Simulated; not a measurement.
# Ni2C2Tl6, HSE06: a self-consistent calculation at fixed positions

Program: an electronic-structure code (development build), plane waves with its own PAW datasets. The cell is a known structure type with other elements put in, at an estimated volume. It was generated, and needn't be a real material.

## Input

Lengths are in Å, energies in eV and positions fractional. Keys for the starting density, mixing and convergence are left out.

```yaml
crystal:
  lattice:
    - [6.379229, 0.0, 0.0]
    - [-3.189614, 5.524575, 0.0]
    - [-3.189614, 1.84152, 6.794168]
  atoms:
    - { symbol: Ni, position: [0.0, 0.0, 0.0] }
    - { symbol: Ni, position: [0.5, 0.5, 0.5] }
    - { symbol: C, position: [0.25, 0.75, 0.75] }
    - { symbol: C, position: [0.75, 0.25, 0.25] }
    - { symbol: Tl, position: [0.9701, 0.4701, 0.75] }
    - { symbol: Tl, position: [0.5299, 0.75, 0.75] }
    - { symbol: Tl, position: [0.25, 0.0299, 0.75] }
    - { symbol: Tl, position: [0.0299, 0.5299, 0.25] }
    - { symbol: Tl, position: [0.4701, 0.25, 0.25] }
    - { symbol: Tl, position: [0.75, 0.9701, 0.25] }
kpoints:
  mp_grid: { grid: [2, 2, 2], shift: [0, 0, 0] }
magnetization:
  spin_polarized: false
scf:
  occupations: { method: fermi_dirac }
hamiltonian:
  pseudopotentials: { kind: paw }
  xc: hse06
basis:
  ecutwfc: 420
```

## Result

The hybrid ran on the mesh above. Its free energy and density were then corrected to a 4×4×3 mesh, by adding the change that a PBE run showed between the two meshes.

- Free energy: -80841.5251 eV per cell, -8084.1525 eV per atom (its zero depends on the PAW datasets)
- Valence electrons: 122
- k-points at the start of the run: 4
- Spin: not polarised

Electrons near each atom are the smooth valence density's integral over a sphere (radii in Å: Ni 1.38, C 1.06, Tl 1.40). The spheres may overlap, only waves up to 11 Å⁻¹ are summed, and the values aren't ionic charges.

| Atom | Electrons |
|---|---|
| Ni 1 | 17.28 |
| Ni 2 | 17.28 |
| C 3 | 4.75 |
| C 4 | 4.75 |
| Tl 5 | 11.74 |
| Tl 6 | 11.74 |
| Tl 7 | 11.74 |
| Tl 8 | 11.74 |
| Tl 9 | 11.74 |
| Tl 10 | 11.74 |

Long-wave Fourier components of the smooth valence density, as its integral over the cell times exp(-iG·r), in electrons:

| h k l | d, Å | Re | Im |
|---|---|---|---|
| 0 1 1 | 4.857 | 13.2 | 0.00 |
| 1 0 -1 | 4.857 | 13.2 | 0.00 |
| 1 -1 0 | 4.857 | 13.2 | 0.00 |
| 0 1 -1 | 3.746 | 46.3 | 0.00 |
| 1 0 1 | 3.746 | 46.3 | 0.00 |
| 1 -1 -2 | 3.746 | 46.3 | 0.00 |
| 0 0 2 | 3.397 | -23.7 | 0.00 |
| 1 1 0 | 3.190 | 14.5 | 0.00 |
| 1 -2 -1 | 3.190 | 14.5 | 0.00 |
| 2 -1 -1 | 3.190 | 14.5 | 0.00 |
| 1 1 1 | 2.887 | 30.8 | 0.00 |
| 1 1 -1 | 2.887 | -30.8 | 0.00 |
| 1 -2 0 | 2.887 | 30.8 | 0.00 |
| 1 -2 -2 | 2.887 | -30.8 | 0.00 |

This state isn't known to be the ground state.
